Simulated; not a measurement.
# Cd2CaSb2, PBE: a self-consistent calculation at fixed positions

Program: an electronic-structure code (development build), plane waves with its own PAW datasets. The cell is a known structure type with other elements put in, then strained and with its atoms displaced. It was generated, and needn't be a real material.

## Input

Lengths are in Å, energies in eV and positions fractional. Keys for the starting density, mixing and convergence are left out.

```yaml
crystal:
  lattice:
    - [4.560545, -0.066558, 0.096411]
    - [-2.337914, 4.271817, -0.042157]
    - [0.162038, 0.011739, 7.716065]
  atoms:
    - { symbol: Cd, position: [0.330277, 0.61548, 0.619577] }
    - { symbol: Cd, position: [0.716155, 0.368599, 0.355487] }
    - { symbol: Ca, position: [0.961963, 0.934724, 0.002699] }
    - { symbol: Sb, position: [0.321656, 0.653693, 0.261548] }
    - { symbol: Sb, position: [0.645042, 0.300045, 0.741056] }
kpoints:
  mp_grid: { grid: [5, 4, 3], shift: [0.5, 0.0, 0.0] }
magnetization:
  spin_polarized: false
scf:
  occupations: { method: fermi_dirac }
  lower_state_search: "off"
hamiltonian:
  pseudopotentials: { kind: paw }
  xc: pbe
basis:
  ecutwfc: 420
```

## Result

- Free energy: -31296.3032 eV per cell, -6259.2606 eV per atom (its zero depends on the PAW datasets)
- Energy extrapolated to zero smearing: -31296.2993 eV per cell
- Valence electrons: 80
- k-points at the start of the run: 31
- Spin: not polarised

Electrons near each atom are the smooth valence density's integral over a sphere (radii in Å: Cd 1.40, Ca 1.40, Sb 1.40). The spheres may overlap, only waves up to 11 Å⁻¹ are summed, and the values aren't ionic charges.

| Atom | Electrons |
|---|---|
| Cd 1 | 18.77 |
| Cd 2 | 18.83 |
| Ca 3 | 8.33 |
| Sb 4 | 13.31 |
| Sb 5 | 13.20 |

Long-wave Fourier components of the smooth valence density, as its integral over the cell times exp(-iG·r), in electrons:

| h k l | d, Å | Re | Im |
|---|---|---|---|
| 0 0 1 | 7.711 | -18.0 | -2.06 |
| 0 1 0 | 4.237 | -26.4 | 0.21 |
| 1 -1 0 | 4.061 | -17.5 | 1.79 |
| 1 0 0 | 3.966 | -15.7 | 1.98 |
| 0 0 2 | 3.855 | -17.2 | -0.33 |
| 0 1 1 | 3.720 | 24.0 | 4.99 |
| 0 1 -1 | 3.708 | 18.3 | -0.93 |
| 1 -1 1 | 3.647 | 12.5 | -0.69 |
| 1 0 1 | 3.584 | 17.2 | -2.05 |
| 1 -1 -1 | 3.541 | 16.8 | -8.06 |
| 1 0 -1 | 3.473 | 10.4 | 6.52 |
| 0 1 2 | 2.857 | 29.8 | 6.70 |
| 1 -1 2 | 2.847 | 36.8 | -2.47 |
| 0 1 -2 | 2.846 | -2.22 | 5.57 |

This state isn't known to be the ground state.
